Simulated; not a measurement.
# Si2Co2Dy, PBE: a self-consistent calculation at fixed positions

Program: an electronic-structure code (development build), plane waves with its own PAW datasets. The cell matches entry 1521867 of the Crystallography Open Database, at 0.995 times its volume per atom.

## Input

Lengths are in Å, energies in eV and positions fractional. Keys for the starting density, mixing and convergence are left out.

```yaml
crystal:
  lattice:
    - [-1.93933222, 1.93933222, 4.86605161]
    - [1.93933222, -1.93933222, 4.86605161]
    - [1.93933222, 1.93933222, -4.86605161]
  atoms:
    - { symbol: Si, position: [0.38, 0.38, 0.0] }
    - { symbol: Si, position: [0.62, 0.62, 0.0] }
    - { symbol: Co, position: [0.75, 0.25, 0.5] }
    - { symbol: Co, position: [0.25, 0.75, 0.5] }
    - { symbol: Dy, position: [0.0, 0.0, 0.0] }
kpoints:
  mp_grid: { grid: [5, 5, 7], shift: [0.5, 0.5, 0.0] }
magnetization:
  spin_polarized: true
scf:
  occupations: { method: fermi_dirac }
hamiltonian:
  pseudopotentials: { kind: paw }
  xc: pbe
basis:
  ecutwfc: 420
```

## Result

- Free energy: -22133.1837 eV per cell, -4426.6367 eV per atom (its zero depends on the PAW datasets)
- Energy extrapolated to zero smearing: -22133.0776 eV per cell
- Valence electrons: 62
- k-points at the start of the run: 88 (the crystal's symmetry wasn't imposed)
- Spin: collinear
- Total spin moment of the cell: about 4.8 μB

Electrons near each atom are the smooth valence density's integral over a sphere (radii in Å: Si 1.40, Co 1.39, Dy 1.40). The spheres may overlap, only waves up to 11 Å⁻¹ are summed, and the values aren't ionic charges. The spin moments are the program's own, from other spheres that don't overlap.

| Atom | Electrons | Spin moment, μB |
|---|---|---|
| Si 1 | 3.85 | -0.01 |
| Si 2 | 3.85 | -0.01 |
| Co 3 | 17.05 | 0.04 |
| Co 4 | 17.05 | 0.04 |
| Dy 5 | 17.90 | 4.76 |

Long-wave Fourier components of the smooth valence density, as its integral over the cell times exp(-iG·r), in electrons:

| h k l | d, Å | Re | Im |
|---|---|---|---|
| 1 1 -1 | 4.866 | -13.5 | 0.00 |
| 0 1 0 | 3.603 | 11.7 | 0.00 |
| 0 1 -1 | 3.603 | 11.7 | 0.00 |
| 1 0 0 | 3.603 | 11.7 | 0.00 |
| 1 0 -1 | 3.603 | 11.7 | 0.00 |
| 1 -1 0 | 2.743 | -10.7 | 0.00 |
| 0 0 1 | 2.743 | -10.7 | 0.00 |
| 1 2 -1 | 2.488 | 11.5 | 0.00 |
| 1 2 -2 | 2.488 | 11.5 | 0.00 |
| 2 1 -2 | 2.488 | 11.5 | 0.00 |
| 2 1 -1 | 2.488 | 11.5 | 0.00 |
| 2 2 -2 | 2.433 | 31.7 | 0.00 |
| 0 2 -1 | 2.389 | 32.3 | 0.00 |
| 1 1 0 | 2.389 | 32.3 | 0.00 |

This state isn't known to be the ground state. An open f shell has many self-consistent states, and a run often ends in a higher one.
